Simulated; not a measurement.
# W3Al6, r2SCAN with spin-orbit coupling: a self-consistent calculation at fixed positions

Program: an electronic-structure code (development build), plane waves with its own PAW datasets. The cell is strained, with displaced atoms. It was generated, and needn't be a real material.

## Input

Lengths are in Å, energies in eV and positions fractional. Keys for the starting density, mixing and convergence are left out.

```yaml
crystal:
  lattice:
    - [4.832154, -0.110224, -0.015481]
    - [-2.511534, 4.214241, 0.061753]
    - [-0.021564, 0.086877, 6.86157]
  atoms:
    - { symbol: W, position: [0.455164, 0.535824, 0.163782] }
    - { symbol: W, position: [0.996004, 0.467729, 0.885698] }
    - { symbol: W, position: [0.454758, 0.931754, 0.506858] }
    - { symbol: Al, position: [0.882128, 0.135033, 0.191855] }
    - { symbol: Al, position: [0.730581, 0.826557, 0.873823] }
    - { symbol: Al, position: [0.77987, 0.656191, 0.494339] }
    - { symbol: Al, position: [0.145858, 0.797671, 0.180799] }
    - { symbol: Al, position: [0.301776, 0.149187, 0.823336] }
    - { symbol: Al, position: [0.162683, 0.361954, 0.527117] }
kpoints:
  mp_grid: { grid: [5, 4, 3], shift: [0.5, 0.5, 0.0] }
magnetization:
  noncollinear: true
  spin_orbit: true
scf:
  occupations: { method: methfessel_paxton, width: 0.0463 }
hamiltonian:
  pseudopotentials: { kind: paw_fr }
  xc: r2scan
basis:
  ecutwfc: 500
```

## Result

- Free energy: -34357.7387 eV per cell, -3817.5265 eV per atom (its zero depends on the PAW datasets)
- Energy extrapolated to zero smearing: -34357.7387 eV per cell
- Valence electrons: 60
- k-points at the start of the run: 30
- Spin: spinor wavefunctions, with every site's spin moment under 0.01 μB

Electrons near each atom are the smooth valence density's integral over a sphere (radii in Å: W 1.40, Al 1.40). The spheres may overlap, only waves up to 11 Å⁻¹ are summed, and the values aren't ionic charges.

| Atom | Electrons |
|---|---|
| W 1 | 12.76 |
| W 2 | 12.54 |
| W 3 | 12.52 |
| Al 4 | 2.79 |
| Al 5 | 2.68 |
| Al 6 | 2.42 |
| Al 7 | 2.72 |
| Al 8 | 2.46 |
| Al 9 | 2.63 |

Long-wave Fourier components of the smooth valence density, as its integral over the cell times exp(-iG·r), in electrons:

| h k l | d, Å | Re | Im |
|---|---|---|---|
| 0 0 1 | 6.860 | 3.18 | -2.17 |
| 1 -1 0 | 4.260 | -8.50 | 8.47 |
| 0 1 0 | 4.155 | -9.23 | 4.89 |
| 1 0 0 | 4.094 | -6.92 | -5.19 |
| 1 -1 -1 | 3.648 | 2.83 | 13.1 |
| 0 1 1 | 3.595 | -13.8 | -1.73 |
| 1 -1 1 | 3.590 | 8.68 | -9.10 |
| 1 0 1 | 3.528 | 8.34 | 12.5 |
| 0 1 -1 | 3.514 | -19.7 | -5.56 |
| 1 0 -1 | 3.504 | 12.1 | -9.58 |
| 0 0 2 | 3.430 | 5.66 | 0.26 |
| 1 -1 -2 | 2.695 | -11.5 | 10.0 |
| 0 1 2 | 2.679 | 9.80 | 1.06 |
| 1 -1 2 | 2.649 | -7.46 | -10.1 |

This state isn't known to be the ground state.
